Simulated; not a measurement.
# Rh4Ge4, PBE: a self-consistent calculation at fixed positions

Program: an electronic-structure code (development build), plane waves with its own PAW datasets. The cell matches entry 9008941 of the Crystallography Open Database, at 0.995 times its volume per atom.

## Input

Lengths are in Å, energies in eV and positions fractional. Keys for the starting density, mixing and convergence are left out.

```yaml
crystal:
  lattice:
    - [6.47002, 0.0, 0.0]
    - [0.0, 5.691221, 0.0]
    - [0.0, 0.0, 3.244994]
  atoms:
    - { symbol: Rh, position: [0.202, 0.007, 0.25] }
    - { symbol: Rh, position: [0.798, 0.993, 0.75] }
    - { symbol: Rh, position: [0.702, 0.493, 0.75] }
    - { symbol: Rh, position: [0.298, 0.507, 0.25] }
    - { symbol: Ge, position: [0.564, 0.191, 0.25] }
    - { symbol: Ge, position: [0.436, 0.809, 0.75] }
    - { symbol: Ge, position: [0.064, 0.309, 0.75] }
    - { symbol: Ge, position: [0.936, 0.691, 0.25] }
kpoints:
  mp_grid: { grid: [3, 3, 6], shift: [0.0, 0.5, 0.5] }
magnetization:
  spin_polarized: false
scf:
  occupations: { method: cold, width: 0.0819 }
  lower_state_search: "off"
hamiltonian:
  pseudopotentials: { kind: paw }
  xc: pbe
basis:
  ecutwfc: 420
```

## Result

- Free energy: -42795.7327 eV per cell, -5349.4666 eV per atom (its zero depends on the PAW datasets)
- Energy extrapolated to zero smearing: -42795.7317 eV per cell
- Valence electrons: 124
- k-points at the start of the run: 12
- Spin: not polarised

Electrons near each atom are the smooth valence density's integral over a sphere (radii in Å: Rh 1.40, Ge 1.40). The spheres may overlap, only waves up to 11 Å⁻¹ are summed, and the values aren't ionic charges.

| Atom | Electrons |
|---|---|
| Rh 1 | 16.56 |
| Rh 2 | 16.56 |
| Rh 3 | 16.56 |
| Rh 4 | 16.56 |
| Ge 5 | 13.35 |
| Ge 6 | 13.35 |
| Ge 7 | 13.35 |
| Ge 8 | 13.35 |

Long-wave Fourier components of the smooth valence density, as its integral over the cell times exp(-iG·r), in electrons:

| h k l | d, Å | Re | Im |
|---|---|---|---|
| 1 1 0 | 4.273 | 0.73 | 0.00 |
| 1 -1 0 | 4.273 | 0.73 | 0.00 |
| 2 0 0 | 3.235 | -9.66 | 0.00 |
| 1 0 1 | 2.901 | -24.9 | 0.00 |
| 1 0 -1 | 2.901 | 24.9 | 0.00 |
| 0 2 0 | 2.846 | 13.2 | 0.00 |
| 2 1 0 | 2.812 | -25.8 | 0.00 |
| 2 -1 0 | 2.812 | 25.8 | 0.00 |
| 1 2 0 | 2.605 | 6.21 | 0.00 |
| 1 -2 0 | 2.605 | -6.21 | 0.00 |
| 1 1 1 | 2.584 | 29.7 | 0.00 |
| 1 1 -1 | 2.584 | -29.7 | 0.00 |
| 1 -1 1 | 2.584 | -29.7 | 0.00 |
| 1 -1 -1 | 2.584 | 29.7 | 0.00 |

This state isn't known to be the ground state.
